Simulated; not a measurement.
# OCAlI3, revPBE: a self-consistent calculation at fixed positions

Program: an electronic-structure code (development build), plane waves with its own PAW datasets. The system is an isolated atom, molecule or cluster in a periodic box.

## Input

Lengths are in Å, energies in eV and positions fractional. Keys for the starting density, mixing and convergence are left out.

```yaml
crystal:
  lattice:
    - [10.117824, 0.0, 0.0]
    - [0.0, 12.022759, 0.0]
    - [0.0, 0.0, 12.235976]
  atoms:
    - { symbol: O, position: [0.630119891, 0.625870313, 0.49948112] }
    - { symbol: C, position: [0.527193571, 0.587521913, 0.447902904] }
    - { symbol: Al, position: [0.438121558, 0.448430747, 0.486047245] }
    - { symbol: I, position: [0.473464778, 0.688725196, 0.305850702] }
    - { symbol: I, position: [0.383272947, 0.408135715, 0.694149298] }
    - { symbol: I, position: [0.369880109, 0.311274804, 0.33366685] }
kpoints:
  mp_grid: { grid: [1, 1, 1], shift: [0.0, 0.0, 0.0] }
magnetization:
  spin_polarized: false
scf:
  occupations: { method: fermi_dirac, width: 0.0289 }
  lower_state_search: "off"
hamiltonian:
  pseudopotentials: { kind: paw }
  xc: revpbe
basis:
  ecutwfc: 420
```

## Result

- Free energy: -23918.1565 eV per cell, -3986.3594 eV per atom (its zero depends on the PAW datasets)
- Energy extrapolated to zero smearing: -23918.1565 eV per cell
- Valence electrons: 64
- k-points at the start of the run: 1
- Spin: not polarised

Electrons near each atom are the smooth valence density's integral over a sphere (radii in Å: O 0.95, C 1.06, Al 1.40, I 1.40). The spheres may overlap, only waves up to 11 Å⁻¹ are summed, and the values aren't ionic charges.

| Atom | Electrons |
|---|---|
| O 1 | 5.73 |
| C 2 | 4.30 |
| Al 3 | 2.05 |
| I 4 | 15.09 |
| I 5 | 15.06 |
| I 6 | 15.08 |

Long-wave Fourier components of the smooth valence density, as its integral over the cell times exp(-iG·r), in electrons:

| h k l | d, Å | Re | Im |
|---|---|---|---|
| 0 0 1 | 12.236 | -31.6 | -15.6 |
| 0 1 0 | 12.023 | -35.8 | -3.50 |
| 1 0 0 | 10.118 | -48.8 | -21.2 |
| 0 1 1 | 8.576 | 28.4 | -0.49 |
| 0 1 -1 | 8.576 | 8.95 | 0.56 |
| 1 0 1 | 7.797 | 21.5 | 20.2 |
| 1 0 -1 | 7.797 | 26.2 | -7.83 |
| 1 1 0 | 7.741 | 9.64 | 9.18 |
| 1 -1 0 | 7.741 | 44.5 | 13.3 |
| 1 1 1 | 6.542 | -18.7 | -0.16 |
| 1 1 -1 | 6.542 | 9.98 | -1.54 |
| 1 -1 1 | 6.542 | -16.6 | -6.74 |
| 1 -1 -1 | 6.542 | -31.3 | -1.86 |
| 0 0 2 | 6.118 | -19.8 | 15.1 |

This state isn't known to be the ground state.
